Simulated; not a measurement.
# ZnHg3Br4S4Cu4, PBE: a self-consistent calculation at fixed positions

Program: an electronic-structure code (development build), plane waves with its own PAW datasets. The cell is a crystal's, with a point defect. It was generated, and needn't be a real material.

## Input

Lengths are in Å, energies in eV and positions fractional. Keys for the starting density, mixing and convergence are left out.

```yaml
crystal:
  lattice:
    - [9.745825, -0.030278, 0.050373]
    - [-0.027782, 8.989284, 0.003698]
    - [0.020826, 0.001666, 4.03586]
  atoms:
    - { symbol: Zn, position: [0.248586, 0.217213, 0.511066] }
    - { symbol: Hg, position: [0.750496, 0.77883, 0.49994] }
    - { symbol: Br, position: [0.248792, 0.977688, 0.009573] }
    - { symbol: Br, position: [0.749136, 0.017314, 0.002833] }
    - { symbol: Hg, position: [0.495558, 0.498203, 0.505599] }
    - { symbol: Hg, position: [0.991204, 0.508694, 0.495479] }
    - { symbol: S, position: [0.486731, 0.239573, 0.51117] }
    - { symbol: S, position: [0.507369, 0.758693, 0.516055] }
    - { symbol: S, position: [0.979213, 0.758394, 0.504925] }
    - { symbol: S, position: [0.01731, 0.248573, 0.490902] }
    - { symbol: Br, position: [0.252011, 0.542596, 0.994151] }
    - { symbol: Br, position: [0.752056, 0.464781, 0.012347] }
    - { symbol: Cu, position: [0.57575, 0.205805, 0.997456] }
    - { symbol: Cu, position: [0.41727, 0.793222, 0.014988] }
    - { symbol: Cu, position: [0.070393, 0.79209, 0.000775] }
    - { symbol: Cu, position: [0.921655, 0.207255, 0.026125] }
kpoints:
  mp_grid: { grid: [2, 2, 5], shift: [0.5, 0.5, 0.5] }
magnetization:
  spin_polarized: false
scf:
  occupations: { method: fermi_dirac }
  lower_state_search: "off"
hamiltonian:
  pseudopotentials: { kind: paw }
  xc: pbe
basis:
  ecutwfc: 420
```

## Result

- Free energy: -86005.2985 eV per cell, -5375.3312 eV per atom (its zero depends on the PAW datasets)
- Energy extrapolated to zero smearing: -86005.2984 eV per cell
- Valence electrons: 200
- k-points at the start of the run: 10
- Spin: not polarised

Electrons near each atom are the smooth valence density's integral over a sphere (radii in Å: Zn 1.40, Hg 1.40, Br 1.40, S 1.32, Cu 1.40). The spheres may overlap, only waves up to 11 Å⁻¹ are summed, and the values aren't ionic charges.

| Atom | Electrons |
|---|---|
| Zn 1 | 11.11 |
| Hg 2 | 18.74 |
| Br 3 | 6.16 |
| Br 4 | 6.18 |
| Hg 5 | 18.68 |
| Hg 6 | 18.73 |
| S 7 | 5.55 |
| S 8 | 5.59 |
| S 9 | 5.77 |
| S 10 | 5.56 |
| Br 11 | 6.06 |
| Br 12 | 6.06 |
| Cu 13 | 18.67 |
| Cu 14 | 18.71 |
| Cu 15 | 18.65 |
| Cu 16 | 18.65 |

Long-wave Fourier components of the smooth valence density, as its integral over the cell times exp(-iG·r), in electrons:

| h k l | d, Å | Re | Im |
|---|---|---|---|
| 1 0 0 | 9.745 | 0.61 | 8.07 |
| 0 1 0 | 8.989 | -11.0 | 8.69 |
| 1 -1 0 | 6.628 | -6.34 | -1.19 |
| 1 1 0 | 6.587 | 5.70 | 2.38 |
| 2 0 0 | 4.873 | 41.8 | 5.09 |
| 0 2 0 | 4.495 | -48.3 | 0.13 |
| 2 -1 0 | 4.295 | -22.9 | 2.95 |
| 2 1 0 | 4.273 | -27.4 | -7.75 |
| 1 -2 0 | 4.091 | -5.21 | -3.58 |
| 1 2 0 | 4.072 | 3.53 | -5.82 |
| 0 0 1 | 4.036 | 11.7 | -3.20 |
| 1 0 1 | 3.742 | 1.51 | -8.47 |
| 1 0 -1 | 3.715 | -1.04 | -2.61 |
| 0 1 1 | 3.683 | 39.9 | -6.35 |

This state isn't known to be the ground state.
